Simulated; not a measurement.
# Ge2PrAu2, PBE: a self-consistent calculation at fixed positions

Program: an electronic-structure code (development build), plane waves with its own PAW datasets. The cell is a known structure type with other elements put in, then strained and with its atoms displaced. It was generated, and needn't be a real material.

## Input

Lengths are in Å, energies in eV and positions fractional. Keys for the starting density, mixing and convergence are left out.

```yaml
crystal:
  lattice:
    - [-0.033418, 4.316202, 0.032813]
    - [4.448434, -0.033418, -0.04175]
    - [2.255628, 2.103572, -5.095245]
  atoms:
    - { symbol: Ge, position: [0.35432, 0.379066, 0.248949] }
    - { symbol: Ge, position: [0.668905, 0.667286, 0.717867] }
    - { symbol: Pr, position: [0.993541, 0.975707, 0.009564] }
    - { symbol: Au, position: [0.743657, 0.26153, 0.488691] }
    - { symbol: Au, position: [0.237121, 0.762678, 0.514723] }
kpoints:
  mp_grid: { grid: [5, 5, 4], shift: [0.0, 0.5, 0.5] }
magnetization:
  spin_polarized: false
scf:
  occupations: { method: fermi_dirac }
  lower_state_search: "off"
hamiltonian:
  pseudopotentials: { kind: paw }
  xc: pbe
basis:
  ecutwfc: 420
```

## Result

- Free energy: -41824.3203 eV per cell, -8364.8641 eV per atom (its zero depends on the PAW datasets)
- Energy extrapolated to zero smearing: -41824.0826 eV per cell
- Valence electrons: 79
- k-points at the start of the run: 50
- Spin: not polarised

Electrons near each atom are the smooth valence density's integral over a sphere (radii in Å: Ge 1.40, Pr 1.40, Au 1.40). The spheres may overlap, only waves up to 11 Å⁻¹ are summed, and the values aren't ionic charges.

| Atom | Electrons |
|---|---|
| Ge 1 | 13.21 |
| Ge 2 | 13.43 |
| Pr 3 | 10.38 |
| Au 4 | 18.16 |
| Au 5 | 18.18 |

Long-wave Fourier components of the smooth valence density, as its integral over the cell times exp(-iG·r), in electrons:

| h k l | d, Å | Re | Im |
|---|---|---|---|
| 0 0 1 | 5.090 | -24.6 | -0.47 |
| 0 1 1 | 4.104 | -10.8 | 1.65 |
| 0 1 0 | 4.048 | -5.80 | 3.22 |
| 1 0 0 | 3.994 | -3.85 | 1.24 |
| 1 0 1 | 3.952 | -7.79 | -0.61 |
| 1 -1 0 | 3.121 | 1.45 | -2.55 |
| 1 1 1 | 3.074 | 0.75 | -0.79 |
| 0 1 2 | 2.722 | 22.1 | 0.68 |
| 1 -1 -1 | 2.689 | 22.1 | 2.95 |
| 1 0 -1 | 2.687 | 18.2 | -2.49 |
| 0 1 -1 | 2.674 | 20.9 | -2.87 |
| 1 0 2 | 2.648 | 14.0 | 1.22 |
| 1 1 2 | 2.634 | 27.1 | -0.44 |
| 1 -1 1 | 2.633 | 24.6 | 1.77 |

This state isn't known to be the ground state.
